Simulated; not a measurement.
# Sn6Mn6Sc, a composed functional: a self-consistent calculation at fixed positions

Program: an electronic-structure code (development build), plane waves with its own PAW datasets. The cell is a known structure type with other elements put in, then strained and with its atoms displaced. It was generated, and needn't be a real material.

## Input

Lengths are in Å, energies in eV and positions fractional. Keys for the starting density, mixing and convergence are left out.

```yaml
crystal:
  lattice:
    - [5.62749, 0.014032, 0.103862]
    - [-2.801592, 4.798254, -0.025965]
    - [0.162524, 0.046918, 8.65009]
  atoms:
    - { symbol: Sn, position: [0.994498, 0.997222, 0.167003] }
    - { symbol: Sn, position: [0.014632, 0.008866, 0.829657] }
    - { symbol: Mn, position: [0.498162, 0.999165, 0.248281] }
    - { symbol: Mn, position: [0.505408, 0.507266, 0.253015] }
    - { symbol: Mn, position: [0.996134, 0.496325, 0.255948] }
    - { symbol: Mn, position: [0.002369, 0.506098, 0.747927] }
    - { symbol: Mn, position: [0.506518, 0.503773, 0.747817] }
    - { symbol: Mn, position: [0.508379, 0.996768, 0.74522] }
    - { symbol: Sc, position: [0.008703, 0.999336, 0.497197] }
    - { symbol: Sn, position: [0.322284, 0.664793, 0.99645] }
    - { symbol: Sn, position: [0.667973, 0.342045, 0.999803] }
    - { symbol: Sn, position: [0.325385, 0.659268, 0.502496] }
    - { symbol: Sn, position: [0.673146, 0.339005, 0.501895] }
kpoints:
  mp_grid: { grid: [4, 4, 2], shift: [0.5, 0.5, 0.5] }
magnetization:
  spin_polarized: false
scf:
  occupations: { method: fermi_dirac }
  lower_state_search: "off"
hamiltonian:
  pseudopotentials: { kind: paw }
  xc: { exchange: r2scan, correlation: pbesol }
basis:
  ecutwfc: 500
```

## Result

- Free energy: -61871.3909 eV per cell, -4759.3378 eV per atom (its zero depends on the PAW datasets)
- Energy extrapolated to zero smearing: -61870.9826 eV per cell
- Valence electrons: 185
- k-points at the start of the run: 16
- Spin: not polarised

Electrons near each atom are the smooth valence density's integral over a sphere (radii in Å: Sn 1.40, Mn 1.40, Sc 1.40). The spheres may overlap, only waves up to 11 Å⁻¹ are summed, and the values aren't ionic charges.

| Atom | Electrons |
|---|---|
| Sn 1 | 12.34 |
| Sn 2 | 12.33 |
| Mn 3 | 14.48 |
| Mn 4 | 14.49 |
| Mn 5 | 14.52 |
| Mn 6 | 14.56 |
| Mn 7 | 14.53 |
| Mn 8 | 14.52 |
| Sc 9 | 9.38 |
| Sn 10 | 12.39 |
| Sn 11 | 12.39 |
| Sn 12 | 12.50 |
| Sn 13 | 12.50 |

Long-wave Fourier components of the smooth valence density, as its integral over the cell times exp(-iG·r), in electrons:

| h k l | d, Å | Re | Im |
|---|---|---|---|
| 0 0 1 | 8.645 | 1.11 | 0.62 |
| 1 0 0 | 4.864 | -15.6 | 0.16 |
| 1 -1 0 | 4.844 | -17.4 | -0.82 |
| 0 1 0 | 4.805 | -18.6 | 1.22 |
| 0 0 2 | 4.323 | -35.7 | -0.31 |
| 1 0 1 | 4.309 | 3.10 | -0.41 |
| 1 -1 1 | 4.275 | 2.60 | -0.48 |
| 0 1 1 | 4.219 | 2.91 | -0.30 |
| 0 1 -1 | 4.181 | 3.37 | 0.41 |
| 1 -1 -1 | 4.179 | 2.75 | 0.10 |
| 1 0 -1 | 4.173 | 1.12 | 0.15 |
| 1 0 2 | 3.293 | 4.51 | -0.35 |
| 1 -1 2 | 3.269 | 1.98 | -0.61 |
| 0 1 2 | 3.231 | 1.22 | -2.33 |

This state isn't known to be the ground state.
